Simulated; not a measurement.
# SiBNdCo2, PBE with spin-orbit coupling: a self-consistent calculation at fixed positions

Program: an electronic-structure code (development build), plane waves with its own PAW datasets. The cell is a crystal's, with a point defect. It was generated, and needn't be a real material.

## Input

Lengths are in Å, energies in eV and positions fractional. Keys for the starting density, mixing and convergence are left out.

```yaml
crystal:
  lattice:
    - [-0.002892, 3.735463, 0.059038]
    - [3.684397, -0.002892, -0.026466]
    - [1.873868, 1.792414, -4.584862]
  atoms:
    - { symbol: Si, position: [0.375315, 0.382014, 0.236443] }
    - { symbol: B, position: [0.608529, 0.621479, 0.777378] }
    - { symbol: Nd, position: [0.99125, 0.981325, 0.037302], spin: 3, spin_axis: [0.35575, 0.34029, -0.87043] }
    - { symbol: Co, position: [0.753466, 0.266787, 0.509824], spin: -3, spin_axis: [0.35575, 0.34029, -0.87043] }
    - { symbol: Co, position: [0.259634, 0.744058, 0.50938], spin: 3, spin_axis: [0.35575, 0.34029, -0.87043] }
kpoints:
  mp_grid: { grid: [5, 5, 4], shift: [0.5, 0.5, 0.5] }
magnetization:
  noncollinear: true
  spin_orbit: true
scf:
  occupations: { method: fermi_dirac }
hamiltonian:
  pseudopotentials: { kind: paw_fr }
  xc: pbe
basis:
  ecutwfc: 420
```

## Result

- Free energy: -18384.4806 eV per cell, -3676.8961 eV per atom (its zero depends on the PAW datasets)
- Energy extrapolated to zero smearing: -18384.3866 eV per cell
- Valence electrons: 55
- k-points at the start of the run: 100
- Spin: spinor wavefunctions
- Total spin moment of the cell: about (-2.9, 0.1, -0.1) μB

Electrons near each atom are the smooth valence density's integral over a sphere (radii in Å: Si 1.40, B 1.15, Nd 1.40, Co 1.39). The spheres may overlap, only waves up to 11 Å⁻¹ are summed, and the values aren't ionic charges. The spin moments are the program's own, under a smooth weight round each atom that overlaps its neighbours', so an atom can show some of a neighbour's spin and they needn't add up to the total.

| Atom | Electrons | Spin moment (x, y, z), μB |
|---|---|---|
| Si 1 | 4.32 | -0.02, 0.00, 0.00 |
| B 2 | 2.79 | -0.01, 0.00, 0.00 |
| Nd 3 | 11.82 | -2.64, 0.08, -0.14 |
| Co 4 | 17.22 | 0.06, 0.00, 0.00 |
| Co 5 | 17.23 | 0.05, 0.00, 0.00 |

Long-wave Fourier components of the smooth valence density, as its integral over the cell times exp(-iG·r), in electrons:

| h k l | d, Å | Re | Im |
|---|---|---|---|
| 0 0 1 | 4.599 | -19.5 | -0.77 |
| 1 0 0 | 3.499 | 4.84 | 0.38 |
| 0 1 1 | 3.437 | 7.13 | -1.02 |
| 1 0 1 | 3.422 | 5.60 | -1.53 |
| 0 1 0 | 3.403 | 3.34 | 1.08 |
| 1 -1 0 | 2.624 | -16.1 | -0.04 |
| 1 1 1 | 2.621 | -16.0 | 2.81 |
| 1 0 -1 | 2.408 | 5.67 | 1.77 |
| 0 1 2 | 2.373 | 3.30 | -1.75 |
| 0 1 -1 | 2.340 | 6.36 | 1.94 |
| 1 0 2 | 2.333 | 4.30 | -2.10 |
| 1 -1 -1 | 2.312 | 25.7 | 1.42 |
| 0 0 2 | 2.300 | 23.8 | -4.14 |
| 1 1 0 | 2.289 | 25.4 | -1.35 |

This state isn't known to be the ground state. An open f shell has many self-consistent states, and a run often ends in a higher one.
